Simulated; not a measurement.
# Mn2As2, PBE +U: a self-consistent calculation at fixed positions

Program: an electronic-structure code (development build), plane waves with its own PAW datasets. The cell is a known structure type with other elements put in, at an estimated volume. It was generated, and needn't be a real material.

## Input

Lengths are in Å, energies in eV and positions fractional. Keys for the starting density, mixing and convergence are left out.

```yaml
crystal:
  lattice:
    - [5.18232578, 2.59116289, 2.59116289]
    - [2.59116289, 5.18232578, 2.59116289]
    - [2.59116289, 2.59116289, 5.18232578]
  atoms:
    - { symbol: Mn, position: [0.0, 0.0, 0.0], spin: 4.0 }
    - { symbol: Mn, position: [0.5, 0.5, 0.5], spin: -4.0 }
    - { symbol: As, position: [0.25, 0.25, 0.25] }
    - { symbol: As, position: [0.75, 0.75, 0.75] }
kpoints:
  mp_grid: { grid: [6, 6, 6], shift: [0.5, 0.5, 0.5] }
magnetization:
  spin_polarized: true
scf:
  occupations: { method: gaussian, width: 0.0152 }
hamiltonian:
  pseudopotentials: { kind: paw }
  xc: pbe
  hubbard:
    projectors: all-electron-ortho-atomic
    sites: [{ species: Mn, l: d, u_eff: 6.35 }]
basis:
  ecutwfc: 420
```

## Result

- Free energy: -17506.0176 eV per cell, -4376.5044 eV per atom (its zero depends on the PAW datasets)
- Energy extrapolated to zero smearing: -17506.0174 eV per cell
- Valence electrons: 60
- k-points at the start of the run: 28
- Spin: collinear
- Total spin moment of the cell: about -8.3 μB

Electrons near each atom are the smooth valence density's integral over a sphere (radii in Å: Mn 1.40, As 1.40). The spheres may overlap, only waves up to 11 Å⁻¹ are summed, and the values aren't ionic charges. The spin moments are the program's own, from other spheres that don't overlap.

| Atom | Electrons | Spin moment, μB |
|---|---|---|
| Mn 1 | 14.17 | -4.30 |
| Mn 2 | 14.17 | -4.30 |
| As 3 | 14.28 | 0.28 |
| As 4 | 14.28 | 0.28 |

Long-wave Fourier components of the smooth valence density, as its integral over the cell times exp(-iG·r), in electrons:

| h k l | d, Å | Re | Im |
|---|---|---|---|
| 1 0 1 | 2.992 | 0.40 | 0.00 |
| 1 1 0 | 2.992 | 0.40 | 0.00 |
| 0 1 1 | 2.992 | 0.40 | 0.00 |
| 2 2 2 | 2.992 | 0.41 | 0.00 |
| 1 2 1 | 2.591 | 36.8 | 0.00 |
| 2 1 1 | 2.591 | 36.8 | 0.00 |
| 1 1 2 | 2.591 | 36.8 | 0.00 |
| 0 1 -1 | 1.832 | 26.7 | 0.00 |
| 1 -1 0 | 1.832 | 26.7 | 0.00 |
| 2 3 3 | 1.832 | 26.7 | 0.00 |
| 3 3 2 | 1.832 | 26.7 | 0.00 |
| 1 0 -1 | 1.832 | 26.7 | 0.00 |
| 3 2 3 | 1.832 | 26.7 | 0.00 |
| 3 4 3 | 1.562 | 0.54 | 0.00 |

This state isn't known to be the ground state.
